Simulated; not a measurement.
# O6Sr2ErAl, a composed functional: a self-consistent calculation at fixed positions

Program: an electronic-structure code (development build), plane waves with its own PAW datasets. The cell is a known structure type with other elements put in, then strained and with its atoms displaced. It was generated, and needn't be a real material.

## Input

Lengths are in Å, energies in eV and positions fractional. Keys for the starting density, mixing and convergence are left out.

```yaml
crystal:
  lattice:
    - [0.025724, 4.054596, 4.02774]
    - [4.21563, -0.105066, 4.15853]
    - [4.096181, 4.065937, 0.014383]
  atoms:
    - { symbol: O, position: [0.730918, 0.273366, 0.223514] }
    - { symbol: O, position: [0.250362, 0.74103, 0.245204] }
    - { symbol: O, position: [0.238853, 0.761617, 0.748734] }
    - { symbol: O, position: [0.759656, 0.235868, 0.743186] }
    - { symbol: O, position: [0.226382, 0.248569, 0.754696] }
    - { symbol: O, position: [0.781449, 0.745725, 0.209994] }
    - { symbol: Sr, position: [0.256835, 0.246, 0.229532] }
    - { symbol: Sr, position: [0.768107, 0.69636, 0.746016] }
    - { symbol: Er, position: [0.511097, 0.505426, 0.484843] }
    - { symbol: Al, position: [0.97192, 0.019736, 0.006535] }
kpoints:
  mp_grid: { grid: [4, 4, 4], shift: [0.5, 0.0, 0.5] }
magnetization:
  spin_polarized: false
scf:
  occupations: { method: cold, width: 0.237 }
  lower_state_search: "off"
hamiltonian:
  pseudopotentials: { kind: paw }
  xc:
    exchange: { pbe: { weight: 1.0, kappa: 0.588, mu: 0.2735 } }
    correlation: pbe
basis:
  ecutwfc: 420
```

## Result

- Free energy: -23251.0408 eV per cell, -2325.1041 eV per atom (its zero depends on the PAW datasets)
- Energy extrapolated to zero smearing: -23251.0428 eV per cell
- Valence electrons: 81
- k-points at the start of the run: 32
- Spin: not polarised

Electrons near each atom are the smooth valence density's integral over a sphere (radii in Å: O 0.95, Sr 1.40, Er 1.40, Al 1.40). The spheres may overlap, only waves up to 11 Å⁻¹ are summed, and the values aren't ionic charges.

| Atom | Electrons |
|---|---|
| O 1 | 5.69 |
| O 2 | 5.61 |
| O 3 | 5.57 |
| O 4 | 5.65 |
| O 5 | 5.61 |
| O 6 | 5.66 |
| Sr 7 | 7.97 |
| Sr 8 | 8.00 |
| Er 9 | 20.66 |
| Al 10 | 2.92 |

Long-wave Fourier components of the smooth valence density, as its integral over the cell times exp(-iG·r), in electrons:

| h k l | d, Å | Re | Im |
|---|---|---|---|
| 0 1 0 | 4.887 | -19.3 | 0.07 |
| 1 1 1 | 4.724 | -14.6 | 0.39 |
| 0 0 1 | 4.702 | -13.5 | -1.44 |
| 1 0 0 | 4.684 | -14.1 | 1.38 |
| 0 1 1 | 4.140 | 16.4 | 0.38 |
| 1 0 1 | 4.111 | 15.9 | 3.38 |
| 1 1 0 | 4.083 | 16.3 | -2.65 |
| 1 2 1 | 2.959 | 14.0 | 3.05 |
| 1 -1 0 | 2.950 | 14.4 | -3.93 |
| 0 1 -1 | 2.938 | 14.2 | -2.21 |
| 1 1 2 | 2.886 | 14.1 | 2.90 |
| 1 0 -1 | 2.858 | 14.4 | -3.08 |
| 2 1 1 | 2.857 | 14.2 | 0.22 |
| 0 2 1 | 2.538 | -11.9 | 0.33 |

This state isn't known to be the ground state.
